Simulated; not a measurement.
# Pd4As4S4, a composed functional: a self-consistent calculation at fixed positions

Program: an electronic-structure code (development build), plane waves with its own PAW datasets. The cell is a slab in vacuum. It was generated, and needn't be a real material.

## Input

Lengths are in Å, energies in eV and positions fractional. Keys for the starting density, mixing and convergence are left out.

```yaml
crystal:
  lattice:
    - [6.059456, 0.0, 0.0]
    - [0.065074, -5.793447, 0.0]
    - [0.0, 0.0, 16.966954]
  atoms:
    - { symbol: Pd, position: [0.04292, 0.033006, 0.13717] }
    - { symbol: Pd, position: [0.513662, 0.019308, 0.337735] }
    - { symbol: Pd, position: [0.037636, 0.490958, 0.314607] }
    - { symbol: Pd, position: [0.480967, 0.475142, 0.149247] }
    - { symbol: As, position: [0.60729, 0.591493, 0.021137] }
    - { symbol: As, position: [0.122035, 0.365421, 0.111487] }
    - { symbol: As, position: [0.39049, 0.907893, 0.201855] }
    - { symbol: As, position: [0.933838, 0.068467, 0.278827] }
    - { symbol: S, position: [0.407344, 0.375548, 0.299656] }
    - { symbol: S, position: [0.887054, 0.585379, 0.184204] }
    - { symbol: S, position: [0.591019, 0.126664, 0.123105] }
    - { symbol: S, position: [0.127737, 0.86469, 0.026819] }
kpoints:
  mp_grid: { grid: [3, 3, 1], shift: [0.5, 0.0, 0.0] }
magnetization:
  spin_polarized: false
scf:
  occupations: { method: fermi_dirac }
  lower_state_search: "off"
hamiltonian:
  pseudopotentials: { kind: paw }
  xc: { exchange: { pbe: 0.25, rpw86: 0.75 }, correlation: pbesol }
basis:
  ecutwfc: 420
```

## Result

- Free energy: -51264.5735 eV per cell, -4272.0478 eV per atom (its zero depends on the PAW datasets)
- Energy extrapolated to zero smearing: -51264.4424 eV per cell
- Valence electrons: 156
- k-points at the start of the run: 5
- Spin: not polarised

Electrons near each atom are the smooth valence density's integral over a sphere (radii in Å: Pd 1.40, As 1.40, S 1.32). The spheres may overlap, only waves up to 11 Å⁻¹ are summed, and the values aren't ionic charges.

| Atom | Electrons |
|---|---|
| Pd 1 | 17.95 |
| Pd 2 | 17.20 |
| Pd 3 | 17.16 |
| Pd 4 | 17.63 |
| As 5 | 13.61 |
| As 6 | 14.68 |
| As 7 | 14.12 |
| As 8 | 13.78 |
| S 9 | 5.34 |
| S 10 | 5.34 |
| S 11 | 5.53 |
| S 12 | 5.22 |

Long-wave Fourier components of the smooth valence density, as the integral over the cell of the density times exp(-iG·r), in electrons:

| h k l | d, Å | Re | Im |
|---|---|---|---|
| 0 0 1 | 16.967 | 43.9 | -115 |
| 0 0 2 | 8.483 | -38.5 | -34.0 |
| 1 0 0 | 6.059 | -0.74 | -13.0 |
| 0 1 0 | 5.793 | 2.04 | -10.3 |
| 1 0 1 | 5.706 | -15.1 | -8.68 |
| 1 0 -1 | 5.706 | 10.7 | -1.17 |
| 0 0 3 | 5.656 | 4.52 | -7.61 |
| 0 1 1 | 5.483 | -25.9 | -5.37 |
| 0 1 -1 | 5.483 | 0.97 | 12.6 |
| 1 0 2 | 4.931 | -20.5 | 6.49 |
| 1 0 -2 | 4.931 | 4.14 | 9.40 |
| 0 1 2 | 4.784 | -20.3 | 18.8 |
| 0 1 -2 | 4.784 | -13.8 | 2.83 |
| 0 0 4 | 4.242 | -22.1 | -22.7 |

This state isn't known to be the ground state.
